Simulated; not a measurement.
# O8S2Ga2P, PBE: a self-consistent calculation at fixed positions

Program: an electronic-structure code (development build), plane waves with its own PAW datasets. The cell is a crystal's, with a point defect. It was generated, and needn't be a real material.

## Input

Lengths are in Å, energies in eV and positions fractional. Keys for the starting density, mixing and convergence are left out.

```yaml
crystal:
  lattice:
    - [-0.037279, 3.979633, 0.070002]
    - [6.808881, -2.052045, -0.057656]
    - [2.203419, -0.136183, -6.722397]
  atoms:
    - { symbol: O, position: [0.105594, 0.271228, 0.485111] }
    - { symbol: O, position: [0.838259, 0.728574, 0.512938] }
    - { symbol: O, position: [0.260472, 0.516539, 0.853069] }
    - { symbol: O, position: [0.727223, 0.475542, 0.150506] }
    - { symbol: S, position: [0.105198, 0.206608, 0.769023] }
    - { symbol: S, position: [0.895386, 0.787079, 0.238014] }
    - { symbol: O, position: [0.374519, 0.725133, 0.204636] }
    - { symbol: O, position: [0.643394, 0.27224, 0.791472] }
    - { symbol: O, position: [0.084939, 0.109891, 0.136716] }
    - { symbol: O, position: [0.965934, 0.884614, 0.866495] }
    - { symbol: Ga, position: [0.189112, 0.388289, 0.184108] }
    - { symbol: Ga, position: [0.814102, 0.606979, 0.812498] }
    - { symbol: P, position: [0.512596, 0.987988, 0.430125] }
kpoints:
  mp_grid: { grid: [5, 3, 3], shift: [0.0, 0.5, 0.5] }
magnetization:
  spin_polarized: false
scf:
  occupations: { method: fermi_dirac }
  lower_state_search: "off"
hamiltonian:
  pseudopotentials: { kind: paw }
  xc: pbe
basis:
  ecutwfc: 420
```

## Result

- Free energy: -14647.9043 eV per cell, -1126.7619 eV per atom (its zero depends on the PAW datasets)
- Energy extrapolated to zero smearing: -14647.8308 eV per cell
- Valence electrons: 91
- k-points at the start of the run: 23
- Spin: not polarised

Electrons near each atom are the smooth valence density's integral over a sphere (radii in Å: O 0.95, S 1.32, Ga 1.40, P 1.39). The spheres may overlap, only waves up to 11 Å⁻¹ are summed, and the values aren't ionic charges.

| Atom | Electrons |
|---|---|
| O 1 | 5.49 |
| O 2 | 5.53 |
| O 3 | 5.55 |
| O 4 | 5.54 |
| S 5 | 4.94 |
| S 6 | 5.05 |
| O 7 | 5.44 |
| O 8 | 5.45 |
| O 9 | 5.44 |
| O 10 | 5.45 |
| Ga 11 | 12.10 |
| Ga 12 | 12.07 |
| P 13 | 3.53 |

Long-wave Fourier components of the smooth valence density, as its integral over the cell times exp(-iG·r), in electrons:

| h k l | d, Å | Re | Im |
|---|---|---|---|
| 0 0 1 | 6.712 | 12.8 | -1.66 |
| 0 1 0 | 6.445 | -17.6 | -0.12 |
| 0 1 1 | 5.613 | -11.1 | -2.02 |
| 0 1 -1 | 4.056 | -5.68 | 0.83 |
| 1 -1 0 | 3.808 | 17.3 | -0.04 |
| 1 0 0 | 3.793 | 18.2 | 0.12 |
| 1 -1 -1 | 3.507 | -13.3 | -1.53 |
| 0 1 2 | 3.454 | 3.28 | 1.88 |
| 1 0 1 | 3.390 | -12.7 | -0.63 |
| 0 0 2 | 3.356 | -19.8 | 1.51 |
| 0 2 1 | 3.344 | 24.3 | -0.21 |
| 0 2 0 | 3.223 | -6.31 | 0.67 |
| 1 0 -1 | 3.222 | 16.8 | -4.15 |
| 1 -1 1 | 3.146 | 17.4 | -2.39 |

This state isn't known to be the ground state.
